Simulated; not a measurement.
# La2Al8S2, PBE: a self-consistent calculation at fixed positions

Program: an electronic-structure code (development build), plane waves with its own PAW datasets. The cell is a known structure type with other elements put in, at an estimated volume. It was generated, and needn't be a real material.

## Input

Lengths are in Å, energies in eV and positions fractional. Keys for the starting density, mixing and convergence are left out.

```yaml
crystal:
  lattice:
    - [8.064435, 0.0, 0.0]
    - [0.0, 4.274643, 0.0]
    - [0.0, 0.0, 7.354438]
  atoms:
    - { symbol: La, position: [0.25, 0.0, 0.388] }
    - { symbol: La, position: [0.75, 0.0, 0.612] }
    - { symbol: Al, position: [0.0, 0.0, 0.0] }
    - { symbol: Al, position: [0.5, 0.0, 0.0] }
    - { symbol: Al, position: [0.25, 0.5, 0.022] }
    - { symbol: Al, position: [0.75, 0.5, 0.978] }
    - { symbol: S, position: [0.25, 0.0, 0.813] }
    - { symbol: S, position: [0.75, 0.0, 0.187] }
    - { symbol: Al, position: [0.061, 0.5, 0.708] }
    - { symbol: Al, position: [0.439, 0.5, 0.708] }
    - { symbol: Al, position: [0.561, 0.5, 0.292] }
    - { symbol: Al, position: [0.939, 0.5, 0.292] }
kpoints:
  mp_grid: { grid: [3, 4, 3], shift: [0.0, 0.5, 0.0] }
magnetization:
  spin_polarized: false
scf:
  occupations: { method: fermi_dirac, width: 0.062 }
  lower_state_search: "off"
hamiltonian:
  pseudopotentials: { kind: paw }
  xc: pbe
basis:
  ecutwfc: 420
```

## Result

- Free energy: -18605.3279 eV per cell, -1550.4440 eV per atom (its zero depends on the PAW datasets)
- Energy extrapolated to zero smearing: -18605.2786 eV per cell
- Valence electrons: 58
- k-points at the start of the run: 8
- Spin: not polarised

Electrons near each atom are the smooth valence density's integral over a sphere (radii in Å: La 1.40, Al 1.40, S 1.32). The spheres may overlap, only waves up to 11 Å⁻¹ are summed, and the values aren't ionic charges.

| Atom | Electrons |
|---|---|
| La 1 | 8.19 |
| La 2 | 8.19 |
| Al 3 | 2.13 |
| Al 4 | 2.13 |
| Al 5 | 2.04 |
| Al 6 | 2.04 |
| S 7 | 5.45 |
| S 8 | 5.45 |
| Al 9 | 1.91 |
| Al 10 | 1.91 |
| Al 11 | 1.91 |
| Al 12 | 1.91 |

Long-wave Fourier components of the smooth valence density, as its integral over the cell times exp(-iG·r), in electrons:

| h k l | d, Å | Re | Im |
|---|---|---|---|
| 0 0 1 | 7.354 | -2.96 | 0.00 |
| 1 0 1 | 5.434 | 0.58 | 0.00 |
| 1 0 -1 | 5.434 | -0.58 | 0.00 |
| 0 1 0 | 4.275 | 15.3 | 0.00 |
| 2 0 0 | 4.032 | -16.0 | 0.00 |
| 0 1 1 | 3.696 | -4.48 | 0.00 |
| 0 1 -1 | 3.696 | -4.48 | 0.00 |
| 0 0 2 | 3.677 | -2.62 | 0.00 |
| 2 0 1 | 3.536 | 4.72 | 0.00 |
| 2 0 -1 | 3.536 | 4.72 | 0.00 |
| 1 1 1 | 3.360 | -1.35 | 0.00 |
| 1 1 -1 | 3.360 | 1.35 | 0.00 |
| 1 -1 1 | 3.360 | -1.35 | 0.00 |
| 1 -1 -1 | 3.360 | 1.35 | 0.00 |

This state isn't known to be the ground state.
